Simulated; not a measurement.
# Ag2S4Fe2, r2SCAN: a self-consistent calculation at fixed positions

Program: an electronic-structure code (development build), plane waves with its own PAW datasets. The cell is strained, with displaced atoms. It was generated, and needn't be a real material.

## Input

Lengths are in Å, energies in eV and positions fractional. Keys for the starting density, mixing and convergence are left out.

```yaml
crystal:
  lattice:
    - [-0.013598, 5.46042, 0.005434]
    - [5.510427, -0.013598, 0.030491]
    - [2.720671, 2.718468, -4.993308]
  atoms:
    - { symbol: Ag, position: [0.021025, 0.988066, 0.987553] }
    - { symbol: Ag, position: [0.724147, 0.23022, 0.526245] }
    - { symbol: S, position: [0.375592, 0.439075, 0.726798] }
    - { symbol: S, position: [0.578488, 0.132177, 0.254107] }
    - { symbol: S, position: [0.844845, 0.817216, 0.752246] }
    - { symbol: S, position: [0.191018, 0.64678, 0.231571] }
    - { symbol: Fe, position: [0.46062, 0.49809, 0.990287] }
    - { symbol: Fe, position: [0.252982, 0.740578, 0.496933] }
kpoints:
  mp_grid: { grid: [4, 4, 4], shift: [0.0, 0.5, 0.5] }
magnetization:
  spin_polarized: true
scf:
  occupations: { method: fermi_dirac }
hamiltonian:
  pseudopotentials: { kind: paw }
  xc: r2scan
basis:
  ecutwfc: 500
```

## Result

- Free energy: -27805.3733 eV per cell, -3475.6717 eV per atom (its zero depends on the PAW datasets)
- Energy extrapolated to zero smearing: -27805.3680 eV per cell
- Valence electrons: 94
- k-points at the start of the run: 32
- Spin: collinear
- Total spin moment of the cell: about 0.0 μB

Electrons near each atom are the smooth valence density's integral over a sphere (radii in Å: Ag 1.40, S 1.32, Fe 1.40). The spheres may overlap, only waves up to 11 Å⁻¹ are summed, and the values aren't ionic charges. The spin moments are the program's own, from other spheres that don't overlap.

| Atom | Electrons | Spin moment, μB |
|---|---|---|
| Ag 1 | 18.12 | 0.00 |
| Ag 2 | 18.18 | 0.00 |
| S 3 | 5.87 | 0.01 |
| S 4 | 5.50 | 0.01 |
| S 5 | 5.57 | -0.01 |
| S 6 | 5.75 | 0.00 |
| Fe 7 | 16.17 | -3.01 |
| Fe 8 | 16.13 | 3.00 |

Long-wave Fourier components of the smooth valence density, as its integral over the cell times exp(-iG·r), in electrons:

| h k l | d, Å | Re | Im |
|---|---|---|---|
| 0 0 1 | 5.011 | -0.03 | 4.46 |
| 0 1 0 | 4.851 | 1.46 | 1.51 |
| 0 1 1 | 4.806 | 1.90 | 1.96 |
| 1 0 0 | 4.799 | -3.23 | -4.83 |
| 1 0 1 | 4.791 | 1.06 | -5.59 |
| 1 -1 0 | 3.888 | -0.62 | 1.00 |
| 1 1 1 | 3.869 | -0.29 | 0.08 |
| 1 -1 1 | 3.081 | 46.6 | 9.77 |
| 1 1 0 | 3.076 | 48.1 | 16.2 |
| 1 -1 -1 | 3.062 | 47.7 | -10.5 |
| 1 1 2 | 3.049 | 48.1 | -4.36 |
| 0 1 -1 | 2.871 | -0.51 | 3.11 |
| 1 0 -1 | 2.852 | 7.30 | -6.04 |
| 1 0 2 | 2.847 | 4.65 | -1.74 |

This state isn't known to be the ground state.
